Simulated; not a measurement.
# C2, B3LYP: a self-consistent calculation at fixed positions

Program: an electronic-structure code (development build), plane waves with its own PAW datasets. The system is an isolated atom, molecule or cluster in a periodic box.

## Input

Lengths are in Å, energies in eV and positions fractional. Keys for the starting density, mixing and convergence are left out.

```yaml
crystal:
  lattice:
    - [8.752415, 0.0, 0.0]
    - [0.0, 9.428567, 0.0]
    - [0.0, 0.0, 9.440568]
  atoms:
    - { symbol: C, position: [0.515060017, 0.434370507, 0.465112541], spin: 2.0 }
    - { symbol: C, position: [0.484939983, 0.565629493, 0.534887459] }
kpoints:
  mp_grid: { grid: [1, 1, 1], shift: [0, 0, 0] }
magnetization:
  spin_polarized: true
scf:
  occupations: { method: fermi_dirac }
hamiltonian:
  pseudopotentials: { kind: paw }
  xc: b3lyp
basis:
  ecutwfc: 420
```

## Result

- Free energy: -495.3917 eV per cell, -247.6959 eV per atom (its zero depends on the PAW datasets)
- Energy extrapolated to zero smearing: -495.3917 eV per cell
- Valence electrons: 8
- k-points at the start of the run: 1
- Spin: collinear
- Total spin moment of the cell: about 2.0 μB

Electrons near each atom are the smooth valence density's integral over a sphere (radii in Å: C 1.06). The spheres may overlap, only waves up to 11 Å⁻¹ are summed, and the values aren't ionic charges. The spin moments are the program's own, from other spheres that don't overlap.

| Atom | Electrons | Spin moment, μB |
|---|---|---|
| C 1 | 3.48 | 0.37 |
| C 2 | 3.48 | 0.37 |

Long-wave Fourier components of the smooth valence density, as its integral over the cell times exp(-iG·r), in electrons:

| h k l | d, Å | Re | Im |
|---|---|---|---|
| 0 0 1 | 9.441 | -7.29 | 0.04 |
| 0 1 0 | 9.429 | -6.84 | -0.01 |
| 1 0 0 | 8.752 | -7.36 | 0.05 |
| 0 1 1 | 6.671 | 5.61 | -0.01 |
| 0 1 -1 | 6.671 | 6.88 | 0.05 |
| 1 0 1 | 6.418 | 6.81 | -0.08 |
| 1 0 -1 | 6.418 | 6.64 | -0.01 |
| 1 1 0 | 6.415 | 6.61 | -0.03 |
| 1 -1 0 | 6.415 | 6.01 | -0.03 |
| 1 1 1 | 5.306 | -5.53 | 0.04 |
| 1 1 -1 | 5.306 | -6.57 | 0.00 |
| 1 -1 1 | 5.306 | -6.15 | 0.07 |
| 1 -1 -1 | 5.306 | -4.84 | 0.00 |
| 0 0 2 | 4.720 | 5.56 | -0.04 |

This state isn't known to be the ground state.
